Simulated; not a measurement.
# EuF3Rb, r2SCAN +U: a self-consistent calculation at fixed positions

Program: an electronic-structure code (development build), plane waves with its own PAW datasets. The cell is a known structure type with other elements put in, at an estimated volume. It was generated, and needn't be a real material.

## Input

Lengths are in Å, energies in eV and positions fractional. Keys for the starting density, mixing and convergence are left out.

```yaml
crystal:
  lattice:
    - [5.02104223, 0.0, 0.0]
    - [0.0, 5.02104223, 0.0]
    - [0.0, 0.0, 5.02104223]
  atoms:
    - { symbol: Eu, position: [0.0, 0.0, 0.0], spin: 7.0 }
    - { symbol: F, position: [0.5, 0.0, 0.0] }
    - { symbol: F, position: [0.0, 0.5, 0.0] }
    - { symbol: F, position: [0.0, 0.0, 0.5] }
    - { symbol: Rb, position: [0.5, 0.5, 0.5] }
kpoints:
  mp_grid: { grid: [4, 4, 4], shift: [0.5, 0.5, 0.5] }
magnetization:
  spin_polarized: true
scf:
  occupations: { method: fermi_dirac, width: 0.0817 }
hamiltonian:
  pseudopotentials: { kind: paw }
  xc: r2scan
  hubbard:
    projectors: all-electron-ortho-atomic
    sites: [{ species: Eu, l: f, u_eff: 4.98 }]
basis:
  ecutwfc: 500
```

## Result

- Free energy: -14495.9310 eV per cell, -2899.1862 eV per atom (its zero depends on the PAW datasets)
- Energy extrapolated to zero smearing: -14495.9310 eV per cell
- Valence electrons: 47
- k-points at the start of the run: 4
- Spin: collinear
- Total spin moment of the cell: about 7.0 μB

Electrons near each atom are the smooth valence density's integral over a sphere (radii in Å: Eu 1.40, F 0.96, Rb 1.40). The spheres may overlap, only waves up to 11 Å⁻¹ are summed, and the values aren't ionic charges. The spin moments are the program's own, from other spheres that don't overlap.

| Atom | Electrons | Spin moment, μB |
|---|---|---|
| Eu 1 | 14.82 | 6.82 |
| F 2 | 6.70 | -0.01 |
| F 3 | 6.70 | -0.01 |
| F 4 | 6.70 | -0.01 |
| Rb 5 | 7.41 | 0.00 |

Eigenvalues of the Hubbard occupation matrices (spin up; spin down):

- Eu 1 4f: 1.00 1.00 1.00 1.00 1.00 1.00 1.00; 0.00 0.00 0.00 0.00 0.00 0.00 0.00

Long-wave Fourier components of the smooth valence density, as its integral over the cell times exp(-iG·r), in electrons:

| h k l | d, Å | Re | Im |
|---|---|---|---|
| 0 0 1 | 5.021 | 13.6 | 0.00 |
| 0 1 0 | 5.021 | 13.6 | 0.00 |
| 1 0 0 | 5.021 | 13.6 | 0.00 |
| 0 1 1 | 3.550 | 10.2 | 0.00 |
| 0 1 -1 | 3.550 | 10.2 | 0.00 |
| 1 0 1 | 3.550 | 10.2 | 0.00 |
| 1 0 -1 | 3.550 | 10.2 | 0.00 |
| 1 1 0 | 3.550 | 10.2 | 0.00 |
| 1 -1 0 | 3.550 | 10.2 | 0.00 |
| 1 1 1 | 2.899 | -10.8 | 0.00 |
| 1 1 -1 | 2.899 | -10.8 | 0.00 |
| 1 -1 1 | 2.899 | -10.8 | 0.00 |
| 1 -1 -1 | 2.899 | -10.8 | 0.00 |
| 0 0 2 | 2.510 | 26.4 | 0.00 |

This state isn't known to be the ground state.
